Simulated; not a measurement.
# Co4C2, PBEsol: a self-consistent calculation at fixed positions

Program: an electronic-structure code (development build), plane waves with its own PAW datasets. The cell matches entry 1528415 of the Crystallography Open Database, at 1.048 times its volume per atom.

## Input

Lengths are in Å, energies in eV and positions fractional. Keys for the starting density, mixing and convergence are left out.

```yaml
crystal:
  lattice:
    - [2.94264767, 0.0, 0.0]
    - [0.0, 4.51671886, 0.0]
    - [0.0, 0.0, 4.43972183]
  atoms:
    - { symbol: Co, position: [0.0, 0.347, 0.258] }
    - { symbol: Co, position: [0.5, 0.153, 0.758] }
    - { symbol: Co, position: [0.0, 0.653, 0.742] }
    - { symbol: Co, position: [0.5, 0.847, 0.242] }
    - { symbol: C, position: [0.0, 0.0, 0.0] }
    - { symbol: C, position: [0.5, 0.5, 0.5] }
kpoints:
  mp_grid: { grid: [6, 4, 4], shift: [0.5, 0.0, 0.0] }
magnetization:
  spin_polarized: false
scf:
  occupations: { method: fermi_dirac, width: 0.0404 }
  lower_state_search: "off"
hamiltonian:
  pseudopotentials: { kind: paw }
  xc: pbesol
basis:
  ecutwfc: 420
```

## Result

- Free energy: -20864.6471 eV per cell, -3477.4412 eV per atom (its zero depends on the PAW datasets)
- Energy extrapolated to zero smearing: -20864.6293 eV per cell
- Valence electrons: 76
- k-points at the start of the run: 27
- Spin: not polarised

Electrons near each atom are the smooth valence density's integral over a sphere (radii in Å: Co 1.39, C 1.06). The spheres may overlap, only waves up to 11 Å⁻¹ are summed, and the values aren't ionic charges.

| Atom | Electrons |
|---|---|
| Co 1 | 17.25 |
| Co 2 | 17.25 |
| Co 3 | 17.25 |
| Co 4 | 17.25 |
| C 5 | 4.02 |
| C 6 | 4.02 |

Long-wave Fourier components of the smooth valence density, as its integral over the cell times exp(-iG·r), in electrons:

| h k l | d, Å | Re | Im |
|---|---|---|---|
| 0 1 1 | 3.166 | 6.31 | 0.00 |
| 0 1 -1 | 3.166 | 6.31 | 0.00 |
| 1 1 0 | 2.466 | -22.1 | 0.00 |
| 1 -1 0 | 2.466 | -22.1 | 0.00 |
| 1 0 1 | 2.453 | 1.25 | 0.00 |
| 1 0 -1 | 2.453 | 1.25 | 0.00 |
| 0 2 0 | 2.258 | -11.4 | 0.00 |
| 0 0 2 | 2.220 | -38.4 | 0.00 |
| 1 1 1 | 2.155 | -33.3 | 0.00 |
| 1 1 -1 | 2.155 | 33.3 | 0.00 |
| 1 -1 1 | 2.155 | 33.3 | 0.00 |
| 1 -1 -1 | 2.155 | -33.3 | 0.00 |
| 0 2 1 | 2.013 | 35.9 | 0.00 |
| 0 2 -1 | 2.013 | -35.9 | 0.00 |

This state isn't known to be the ground state.
